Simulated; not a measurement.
# C2H6, RPBE: a self-consistent calculation at fixed positions

Program: an electronic-structure code (development build), plane waves with its own PAW datasets. The system is an isolated atom, molecule or cluster in a periodic box.

## Input

Lengths are in Å, energies in eV and positions fractional. Keys for the starting density, mixing and convergence are left out.

```yaml
crystal:
  lattice:
    - [12.417414, 0.0, 0.0]
    - [0.0, 12.469425, 0.0]
    - [0.0, 0.0, 11.742677]
  atoms:
    - { symbol: C, position: [0.523930449, 0.564460707, 0.465467117] }
    - { symbol: C, position: [0.476118788, 0.451325396, 0.503707704] }
    - { symbol: H, position: [0.537884028, 0.612692405, 0.543415212] }
    - { symbol: H, position: [0.478915663, 0.597219467, 0.411277855] }
    - { symbol: H, position: [0.611070137, 0.543551129, 0.428107635] }
    - { symbol: H, position: [0.388929863, 0.460669242, 0.482677833] }
    - { symbol: H, position: [0.477358991, 0.454704094, 0.588722145] }
    - { symbol: H, position: [0.505309823, 0.387307595, 0.47106162] }
kpoints:
  mp_grid: { grid: [1, 1, 1], shift: [0.0, 0.0, 0.0] }
magnetization:
  spin_polarized: false
scf:
  occupations: { method: cold, width: 0.0109 }
  lower_state_search: "off"
hamiltonian:
  pseudopotentials: { kind: paw }
  xc: rpbe
basis:
  ecutwfc: 420
```

## Result

- Free energy: -600.8283 eV per cell, -75.1035 eV per atom (its zero depends on the PAW datasets)
- Energy extrapolated to zero smearing: -600.8283 eV per cell
- Valence electrons: 14
- k-points at the start of the run: 1
- Spin: not polarised

Electrons near each atom are the smooth valence density's integral over a sphere (radii in Å: C 1.06, H 0.66). The spheres may overlap, only waves up to 11 Å⁻¹ are summed, and the values aren't ionic charges.

| Atom | Electrons |
|---|---|
| C 1 | 4.59 |
| C 2 | 4.78 |
| H 3 | 0.86 |
| H 4 | 1.10 |
| H 5 | 0.77 |
| H 6 | 0.86 |
| H 7 | 1.01 |
| H 8 | 1.07 |

Long-wave Fourier components of the smooth valence density, as its integral over the cell times exp(-iG·r), in electrons:

| h k l | d, Å | Re | Im |
|---|---|---|---|
| 0 1 0 | 12.469 | -12.4 | 0.67 |
| 1 0 0 | 12.417 | -13.0 | 0.00 |
| 0 0 1 | 11.743 | -13.0 | -1.19 |
| 1 1 0 | 8.799 | 10.6 | -0.57 |
| 1 -1 0 | 8.799 | 12.3 | 0.68 |
| 0 1 1 | 8.549 | 12.1 | 0.49 |
| 0 1 -1 | 8.549 | 10.9 | -1.56 |
| 1 0 1 | 8.532 | 12.4 | 1.08 |
| 1 0 -1 | 8.532 | 11.8 | -1.00 |
| 1 1 1 | 7.041 | -10.8 | -0.44 |
| 1 1 -1 | 7.041 | -9.06 | 1.25 |
| 1 -1 1 | 7.041 | -11.2 | -1.53 |
| 1 -1 -1 | 7.041 | -11.7 | 0.34 |
| 0 2 0 | 6.235 | 8.25 | -0.91 |

This state isn't known to be the ground state.
